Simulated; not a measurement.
# Sc2Te4, a composed functional: a self-consistent calculation at fixed positions

Program: an electronic-structure code (development build), plane waves with its own PAW datasets. The cell is a known structure type with other elements put in, at an estimated volume. It was generated, and needn't be a real material.

## Input

Lengths are in Å, energies in eV and positions fractional. Keys for the starting density, mixing and convergence are left out.

```yaml
crystal:
  lattice:
    - [3.94501, 0.0, 0.0]
    - [0.0, 5.473202, 0.0]
    - [0.0, 0.0, 6.41615]
  atoms:
    - { symbol: Sc, position: [0.0, 0.0, 0.0] }
    - { symbol: Sc, position: [0.5, 0.5, 0.5] }
    - { symbol: Te, position: [0.0, 0.22, 0.36] }
    - { symbol: Te, position: [0.5, 0.28, 0.86] }
    - { symbol: Te, position: [0.0, 0.78, 0.64] }
    - { symbol: Te, position: [0.5, 0.72, 0.14] }
kpoints:
  mp_grid: { grid: [3, 2, 2], shift: [0, 0, 0] }
magnetization:
  spin_polarized: false
scf:
  occupations: { method: fermi_dirac }
hamiltonian:
  pseudopotentials: { kind: paw }
  xc:
    exchange: pbe
    correlation: pbe
    exx: [{ coeff: 0.396, omega: 0.714 }, { coeff: 0.058 }]
basis:
  ecutwfc: 420
```

## Result

The hybrid ran on the mesh above. Its free energy and density were then corrected to a 5×4×3 mesh, by adding the change that a PBE run showed between the two meshes.

- Free energy: -32220.9211 eV per cell, -5370.1535 eV per atom (its zero depends on the PAW datasets)
- Valence electrons: 86
- k-points at the start of the run: 8
- Spin: not polarised

Electrons near each atom are the smooth valence density's integral over a sphere (radii in Å: Sc 1.40, Te 1.40). The spheres may overlap, only waves up to 11 Å⁻¹ are summed, and the values aren't ionic charges.

| Atom | Electrons |
|---|---|
| Sc 1 | 10.04 |
| Sc 2 | 10.04 |
| Te 3 | 14.37 |
| Te 4 | 14.37 |
| Te 5 | 14.37 |
| Te 6 | 14.37 |

Long-wave Fourier components of the smooth valence density, as its integral over the cell times exp(-iG·r), in electrons:

| h k l | d, Å | Re | Im |
|---|---|---|---|
| 0 1 1 | 4.164 | 10.3 | 0.00 |
| 0 1 -1 | 4.164 | 10.3 | 0.00 |
| 1 0 1 | 3.361 | -12.4 | 0.00 |
| 1 0 -1 | 3.361 | -12.4 | 0.00 |
| 0 0 2 | 3.208 | 5.82 | 0.00 |
| 1 1 0 | 3.200 | 20.7 | 0.00 |
| 1 -1 0 | 3.200 | 20.7 | 0.00 |
| 1 1 1 | 2.864 | -27.3 | 0.00 |
| 1 1 -1 | 2.864 | 27.3 | 0.00 |
| 1 -1 1 | 2.864 | 27.3 | 0.00 |
| 1 -1 -1 | 2.864 | -27.3 | 0.00 |
| 0 1 2 | 2.768 | 33.7 | 0.00 |
| 0 1 -2 | 2.768 | -33.7 | 0.00 |
| 0 2 0 | 2.737 | -20.7 | 0.00 |

This state isn't known to be the ground state.
